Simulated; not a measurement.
# Cs3GaF6, a composed functional: a self-consistent calculation at fixed positions

Program: an electronic-structure code (development build), plane waves with its own PAW datasets. The cell is disordered. It was generated, and needn't be a real material.

## Input

Lengths are in Å, energies in eV and positions fractional. Keys for the starting density, mixing and convergence are left out.

```yaml
crystal:
  lattice:
    - [4.883655, -0.223329, -0.142366]
    - [-0.838128, 6.458613, -1.094761]
    - [0.046212, 0.86409, 7.285825]
  atoms:
    - { symbol: Cs, position: [0.221798, 0.700954, 0.498988] }
    - { symbol: Cs, position: [0.09203, 0.155257, 0.145744] }
    - { symbol: Cs, position: [0.525056, 0.676186, 9.9e-05] }
    - { symbol: Ga, position: [0.65287, 0.403196, 0.35329] }
    - { symbol: F, position: [0.572381, 0.044329, 0.3167] }
    - { symbol: F, position: [0.706432, 0.015831, 0.531759] }
    - { symbol: F, position: [0.881564, 0.190382, 0.76376] }
    - { symbol: F, position: [0.606667, 0.108604, 0.900129] }
    - { symbol: F, position: [0.960069, 0.909338, 0.804437] }
    - { symbol: F, position: [0.756838, 0.851282, 0.349078] }
kpoints:
  mp_grid: { grid: [4, 3, 3], shift: [0.0, 0.5, 0.5] }
magnetization:
  spin_polarized: false
scf:
  occupations: { method: fermi_dirac }
  lower_state_search: "off"
hamiltonian:
  pseudopotentials: { kind: paw }
  xc: { exchange: r2scan, correlation: pbe }
basis:
  ecutwfc: 500
```

## Result

- Free energy: -25694.5332 eV per cell, -2569.4533 eV per atom (its zero depends on the PAW datasets)
- Energy extrapolated to zero smearing: -25694.4021 eV per cell
- Valence electrons: 82
- k-points at the start of the run: 19
- Spin: not polarised

Electrons near each atom are the smooth valence density's integral over a sphere (radii in Å: Cs 1.40, Ga 1.40, F 0.96). The spheres may overlap, only waves up to 11 Å⁻¹ are summed, and the values aren't ionic charges.

| Atom | Electrons |
|---|---|
| Cs 1 | 6.70 |
| Cs 2 | 6.71 |
| Cs 3 | 6.69 |
| Ga 4 | 11.54 |
| F 5 | 6.75 |
| F 6 | 6.59 |
| F 7 | 6.55 |
| F 8 | 6.61 |
| F 9 | 6.68 |
| F 10 | 6.76 |

Long-wave Fourier components of the smooth valence density, as its integral over the cell times exp(-iG·r), in electrons:

| h k l | d, Å | Re | Im |
|---|---|---|---|
| 0 0 1 | 7.323 | -7.76 | -8.25 |
| 0 1 0 | 6.502 | 20.0 | -3.64 |
| 0 1 -1 | 5.002 | 2.59 | -11.6 |
| 1 0 0 | 4.819 | -7.29 | 26.7 |
| 0 1 1 | 4.733 | 0.88 | 3.89 |
| 1 -1 0 | 4.227 | -2.99 | 10.1 |
| 1 0 -1 | 4.096 | -0.56 | -21.4 |
| 1 0 1 | 3.959 | 5.82 | 5.79 |
| 1 -1 1 | 3.667 | -0.23 | -0.68 |
| 0 0 2 | 3.661 | -4.83 | 24.0 |
| 1 -1 -1 | 3.655 | 15.0 | 4.21 |
| 1 1 0 | 3.593 | 12.0 | 11.8 |
| 1 1 -1 | 3.303 | 3.66 | -16.9 |
| 0 1 -2 | 3.269 | -6.21 | 6.07 |

This state isn't known to be the ground state.
